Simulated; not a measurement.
# BiNaF6Au, PBE: a self-consistent calculation at fixed positions

Program: an electronic-structure code (development build), plane waves with its own PAW datasets. The cell is a crystal's, with a point defect. It was generated, and needn't be a real material.

## Input

Lengths are in Å, energies in eV and positions fractional. Keys for the starting density, mixing and convergence are left out.

```yaml
crystal:
  lattice:
    - [5.808662, -0.039087, 0.03593]
    - [-2.938181, 4.888666, 0.062145]
    - [0.055772, -3.16059, 5.299973]
  atoms:
    - { symbol: Bi, position: [0.997595, 0.984342, 0.000687] }
    - { symbol: Na, position: [0.491016, 0.992015, 0.500777] }
    - { symbol: F, position: [0.407006, 0.221905, 0.250506] }
    - { symbol: F, position: [0.028957, 0.433478, 0.238632] }
    - { symbol: F, position: [0.809522, 0.841647, 0.2414] }
    - { symbol: F, position: [0.608755, 0.778311, 0.770462] }
    - { symbol: F, position: [0.979339, 0.59433, 0.753321] }
    - { symbol: F, position: [0.161708, 0.147178, 0.755759] }
    - { symbol: Au, position: [0.828769, 0.612374, 0.3862] }
kpoints:
  mp_grid: { grid: [4, 4, 4], shift: [0.0, 0.5, 0.0] }
magnetization:
  spin_polarized: false
scf:
  occupations: { method: fermi_dirac }
  lower_state_search: "off"
hamiltonian:
  pseudopotentials: { kind: paw }
  xc: pbe
basis:
  ecutwfc: 420
```

## Result

- Free energy: -31879.4611 eV per cell, -3542.1623 eV per atom (its zero depends on the PAW datasets)
- Energy extrapolated to zero smearing: -31879.4031 eV per cell
- Valence electrons: 85
- k-points at the start of the run: 32
- Spin: not polarised

Electrons near each atom are the smooth valence density's integral over a sphere (radii in Å: Bi 1.40, Na 1.40, F 0.96, Au 1.40). The spheres may overlap, only waves up to 11 Å⁻¹ are summed, and the values aren't ionic charges.

| Atom | Electrons |
|---|---|
| Bi 1 | 13.07 |
| Na 2 | 8.11 |
| F 3 | 6.71 |
| F 4 | 6.78 |
| F 5 | 6.82 |
| F 6 | 6.68 |
| F 7 | 6.71 |
| F 8 | 6.70 |
| Au 9 | 18.15 |

Long-wave Fourier components of the smooth valence density, as its integral over the cell times exp(-iG·r), in electrons:

| h k l | d, Å | Re | Im |
|---|---|---|---|
| 0 0 1 | 5.351 | -6.27 | -10.3 |
| 1 -1 0 | 4.798 | 14.9 | -16.2 |
| 1 0 0 | 4.774 | 18.7 | 13.8 |
| 0 1 -1 | 4.616 | 13.7 | -14.3 |
| 1 -1 1 | 4.244 | 4.61 | 10.0 |
| 0 1 0 | 4.223 | 4.95 | 12.0 |
| 1 0 -1 | 4.167 | 2.35 | -5.37 |
| 1 0 1 | 3.162 | 19.4 | -9.59 |
| 1 -1 -1 | 3.143 | 22.7 | 9.97 |
| 0 1 -2 | 3.048 | 23.2 | 9.70 |
| 2 -1 0 | 2.904 | 11.5 | -2.18 |
| 1 -2 1 | 2.850 | 11.8 | -3.25 |
| 1 1 -1 | 2.816 | 10.1 | -3.82 |
| 0 1 1 | 2.721 | 4.54 | 1.76 |

This state isn't known to be the ground state.
